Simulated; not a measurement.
# Si5Li5Ga5Na3Pb9, PBE: a self-consistent calculation at fixed positions

Program: an electronic-structure code (development build), plane waves with its own PAW datasets. The cell is a stack of two films. It was generated, and needn't be a real material.

## Input

Lengths are in Å, energies in eV and positions fractional. Keys for the starting density, mixing and convergence are left out.

```yaml
crystal:
  lattice:
    - [4.605882, -0.012104, 0.000543]
    - [-0.012104, 4.628452, -0.009114]
    - [0.003656, -0.061393, 31.171187]
  atoms:
    - { symbol: Si, position: [0.803377, 0.969237, 0.015574] }
    - { symbol: Si, position: [0.240536, 0.404552, 0.121916] }
    - { symbol: Si, position: [0.756612, 0.85477, 0.205529] }
    - { symbol: Si, position: [0.332579, 0.398093, 0.295838] }
    - { symbol: Si, position: [0.814945, 0.858421, 0.389939] }
    - { symbol: Li, position: [0.285304, 0.374359, 0.018364] }
    - { symbol: Li, position: [0.781251, 0.888253, 0.114588] }
    - { symbol: Li, position: [0.274567, 0.399938, 0.206145] }
    - { symbol: Li, position: [0.761745, 0.887015, 0.29485] }
    - { symbol: Li, position: [0.312114, 0.326339, 0.386948] }
    - { symbol: Ga, position: [0.709561, 0.330048, 0.070011] }
    - { symbol: Ga, position: [0.248084, 0.901215, 0.16899] }
    - { symbol: Ga, position: [0.785317, 0.328026, 0.246539] }
    - { symbol: Ga, position: [0.230162, 0.89038, 0.345462] }
    - { symbol: Ga, position: [0.762637, 0.409645, 0.427797] }
    - { symbol: Na, position: [0.352997, 0.319556, 0.522282] }
    - { symbol: Na, position: [0.434201, 0.353595, 0.69436] }
    - { symbol: Na, position: [0.409259, 0.342307, 0.860786] }
    - { symbol: Pb, position: [0.420912, 0.823337, 0.611348] }
    - { symbol: Pb, position: [0.44088, 0.85253, 0.765226] }
    - { symbol: Pb, position: [0.411023, 0.775043, 0.940043] }
    - { symbol: Pb, position: [0.96372, 0.350743, 0.596634] }
    - { symbol: Pb, position: [0.905726, 0.30613, 0.78586] }
    - { symbol: Pb, position: [0.916013, 0.239976, 0.953573] }
    - { symbol: Pb, position: [0.928528, 0.849029, 0.532231] }
    - { symbol: Pb, position: [0.873912, 0.776344, 0.689114] }
    - { symbol: Pb, position: [0.007353, 0.82533, 0.861213] }
kpoints:
  mp_grid: { grid: [4, 4, 1], shift: [0.5, 0.5, 0.0] }
magnetization:
  spin_polarized: false
scf:
  occupations: { method: fermi_dirac, width: 0.1143 }
  lower_state_search: "off"
hamiltonian:
  pseudopotentials: { kind: paw }
  xc: pbe
basis:
  ecutwfc: 420
```

## Result

- Free energy: -134730.7933 eV per cell, -4990.0294 eV per atom (its zero depends on the PAW datasets)
- Energy extrapolated to zero smearing: -134730.5675 eV per cell
- Valence electrons: 253
- k-points at the start of the run: 8
- Spin: not polarised

Electrons near each atom are the smooth valence density's integral over a sphere (radii in Å: Si 1.40, Li 1.40, Ga 1.40, Na 1.40, Pb 1.40). The spheres may overlap, only waves up to 11 Å⁻¹ are summed, and the values aren't ionic charges.

| Atom | Electrons |
|---|---|
| Si 1 | 3.27 |
| Si 2 | 2.96 |
| Si 3 | 3.16 |
| Si 4 | 2.96 |
| Si 5 | 3.12 |
| Li 6 | 2.61 |
| Li 7 | 2.58 |
| Li 8 | 2.83 |
| Li 9 | 2.62 |
| Li 10 | 2.69 |
| Ga 11 | 11.94 |
| Ga 12 | 12.02 |
| Ga 13 | 11.99 |
| Ga 14 | 11.98 |
| Ga 15 | 11.84 |
| Na 16 | 8.31 |
| Na 17 | 8.35 |
| Na 18 | 8.34 |
| Pb 19 | 12.04 |
| Pb 20 | 12.03 |
| Pb 21 | 12.03 |
| Pb 22 | 12.09 |
| Pb 23 | 12.02 |
| Pb 24 | 12.21 |
| Pb 25 | 12.04 |
| Pb 26 | 12.03 |
| Pb 27 | 12.03 |

Long-wave Fourier components of the smooth valence density, as its integral over the cell times exp(-iG·r), in electrons:

| h k l | d, Å | Re | Im |
|---|---|---|---|
| 0 0 1 | 31.171 | -1.45 | 26.9 |
| 0 0 2 | 15.585 | -7.96 | -2.35 |
| 0 0 3 | 10.390 | -1.27 | 17.2 |
| 0 0 4 | 7.793 | -6.52 | -0.77 |
| 0 0 5 | 6.234 | 10.3 | 18.3 |
| 0 0 6 | 5.195 | -14.4 | -7.35 |
| 0 1 0 | 4.628 | 1.97 | -4.46 |
| 1 0 0 | 4.606 | 10.9 | 7.88 |
| 0 1 -1 | 4.581 | 17.3 | -6.97 |
| 0 1 1 | 4.576 | -6.94 | -9.93 |
| 1 0 1 | 4.556 | -3.78 | 0.70 |
| 1 0 -1 | 4.556 | -6.77 | -0.01 |
| 0 0 7 | 4.453 | -8.43 | 12.1 |
| 0 1 -2 | 4.442 | -8.40 | -12.3 |

This state isn't known to be the ground state.
